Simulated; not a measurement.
# Ti2La2O4, r2SCAN +U: a self-consistent calculation at fixed positions

Program: an electronic-structure code (development build), plane waves with its own PAW datasets. The cell is a known structure type with other elements put in, at an estimated volume. It was generated, and needn't be a real material.

## Input

Lengths are in Å, energies in eV and positions fractional. Keys for the starting density, mixing and convergence are left out.

```yaml
crystal:
  lattice:
    - [1.94756652, 3.37328696, 0.0]
    - [-1.94756652, 1.12443302, 5.79693435]
    - [3.89513304, -2.24885394, 5.79693435]
  atoms:
    - { symbol: Ti, position: [0.0, 0.0, 0.0], spin: 1.0 }
    - { symbol: Ti, position: [0.5, 0.5, 0.5], spin: -1.0 }
    - { symbol: La, position: [0.0, 0.0, 0.5] }
    - { symbol: La, position: [0.5, 0.5, 0.0] }
    - { symbol: O, position: [0.0, 0.216, 0.108] }
    - { symbol: O, position: [0.5, 0.716, 0.608] }
    - { symbol: O, position: [0.0, 0.784, 0.892] }
    - { symbol: O, position: [0.5, 0.284, 0.392] }
kpoints:
  mp_grid: { grid: [5, 4, 3], shift: [0.0, 0.0, 0.0] }
magnetization:
  spin_polarized: true
scf:
  occupations: { method: tetrahedron }
hamiltonian:
  pseudopotentials: { kind: paw }
  xc: r2scan
  hubbard:
    projectors: all-electron-ortho-atomic
    sites: [{ species: Ti, l: d, u_eff: 6.38 }]
basis:
  ecutwfc: 500
```

## Result

- Free energy: -19818.1608 eV per cell, -2477.2701 eV per atom (its zero depends on the PAW datasets)
- Valence electrons: 70
- k-points at the start of the run: 21
- Spin: collinear
- Total spin moment of the cell: about 0.0 μB

Electrons near each atom are the smooth valence density's integral over a sphere (radii in Å: Ti 1.40, La 1.40, O 0.95). The spheres may overlap, only waves up to 11 Å⁻¹ are summed, and the values aren't ionic charges. The spin moments are the program's own, from other spheres that don't overlap.

| Atom | Electrons | Spin moment, μB |
|---|---|---|
| Ti 1 | 11.31 | 1.17 |
| Ti 2 | 11.31 | -1.17 |
| La 3 | 8.19 | -0.02 |
| La 4 | 8.19 | 0.02 |
| O 5 | 5.80 | -0.03 |
| O 6 | 5.80 | 0.03 |
| O 7 | 5.80 | -0.03 |
| O 8 | 5.80 | 0.03 |

Long-wave Fourier components of the smooth valence density, as its integral over the cell times exp(-iG·r), in electrons:

| h k l | d, Å | Re | Im |
|---|---|---|---|
| 0 1 1 | 5.797 | -5.77 | 0.00 |
| 1 0 -1 | 3.312 | 21.4 | 0.00 |
| 1 0 1 | 3.312 | 21.4 | 0.00 |
| 0 1 -1 | 3.312 | 21.4 | 0.00 |
| 1 1 0 | 3.145 | 27.8 | 0.00 |
| 1 -1 0 | 3.145 | 27.8 | 0.00 |
| 0 0 2 | 3.145 | 27.8 | 0.00 |
| 0 2 2 | 2.898 | 11.6 | 0.00 |
| 0 2 0 | 2.665 | 4.35 | 0.00 |
| 1 -1 -2 | 2.665 | 4.34 | 0.00 |
| 1 1 2 | 2.665 | 4.34 | 0.00 |
| 1 -2 -1 | 2.421 | -8.01 | 0.00 |
| 1 2 1 | 2.421 | -8.01 | 0.00 |
| 0 1 3 | 2.421 | -8.00 | 0.00 |

This state isn't known to be the ground state.
